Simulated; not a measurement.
# Sc2Sb2O8, r2SCAN: a self-consistent calculation at fixed positions

Program: an electronic-structure code (development build), plane waves with its own PAW datasets. The cell is a known structure type with other elements put in, at an estimated volume. It was generated, and needn't be a real material.

## Input

Lengths are in Å, energies in eV and positions fractional. Keys for the starting density, mixing and convergence are left out.

```yaml
crystal:
  lattice:
    - [-3.474721, 3.474721, 3.060862]
    - [3.474721, -3.474721, 3.060862]
    - [3.474721, 3.474721, -3.060862]
  atoms:
    - { symbol: Sc, position: [0.875, 0.125, 0.75] }
    - { symbol: Sc, position: [0.125, 0.875, 0.25] }
    - { symbol: Sb, position: [0.625, 0.375, 0.25] }
    - { symbol: Sb, position: [0.375, 0.625, 0.75] }
    - { symbol: O, position: [0.6376, 0.2071, 0.4305] }
    - { symbol: O, position: [0.2071, 0.2766, 0.5695] }
    - { symbol: O, position: [0.2766, 0.2071, 0.0695] }
    - { symbol: O, position: [0.2071, 0.6376, 0.9305] }
    - { symbol: O, position: [0.3624, 0.7929, 0.5695] }
    - { symbol: O, position: [0.7929, 0.3624, 0.0695] }
    - { symbol: O, position: [0.7234, 0.7929, 0.9305] }
    - { symbol: O, position: [0.7929, 0.7234, 0.4305] }
kpoints:
  mp_grid: { grid: [4, 4, 4], shift: [0.0, 0.0, 0.0] }
magnetization:
  spin_polarized: false
scf:
  occupations: { method: methfessel_paxton, width: 0.0142 }
  lower_state_search: "off"
hamiltonian:
  pseudopotentials: { kind: paw }
  xc: r2scan
basis:
  ecutwfc: 500
```

## Result

- Free energy: -21821.3456 eV per cell, -1818.4455 eV per atom (its zero depends on the PAW datasets)
- Energy extrapolated to zero smearing: -21821.3456 eV per cell
- Valence electrons: 100
- k-points at the start of the run: 13
- Spin: not polarised

Electrons near each atom are the smooth valence density's integral over a sphere (radii in Å: Sc 1.40, Sb 1.40, O 0.95). The spheres may overlap, only waves up to 11 Å⁻¹ are summed, and the values aren't ionic charges.

| Atom | Electrons |
|---|---|
| Sc 1 | 9.32 |
| Sc 2 | 9.32 |
| Sb 3 | 17.39 |
| Sb 4 | 17.39 |
| O 5 | 6.05 |
| O 6 | 6.05 |
| O 7 | 6.05 |
| O 8 | 6.05 |
| O 9 | 6.05 |
| O 10 | 6.05 |
| O 11 | 6.05 |
| O 12 | 6.05 |

Long-wave Fourier components of the smooth valence density, as the integral over the cell of the density times exp(-iG·r), in electrons:

| h k l | d, Å | Re | Im |
|---|---|---|---|
| 0 1 0 | 4.594 | -7.53 | 0.00 |
| 0 1 -1 | 4.594 | 7.53 | 0.00 |
| 1 0 0 | 4.594 | -7.53 | 0.00 |
| 1 0 -1 | 4.594 | -7.53 | 0.00 |
| 1 -1 1 | 3.475 | -40.1 | 0.00 |
| 1 -1 -1 | 3.475 | 40.1 | 0.00 |
| 0 1 1 | 2.771 | -13.6 | 0.00 |
| 0 1 -2 | 2.771 | 13.6 | 0.00 |
| 1 0 1 | 2.771 | 13.6 | 0.00 |
| 1 0 -2 | 2.771 | 13.6 | 0.00 |
| 1 -2 0 | 2.771 | 13.6 | 0.00 |
| 1 -2 1 | 2.771 | 13.6 | 0.00 |
| 2 -1 0 | 2.771 | 13.6 | 0.00 |
| 2 -1 -1 | 2.771 | -13.6 | 0.00 |

This state isn't known to be the ground state.
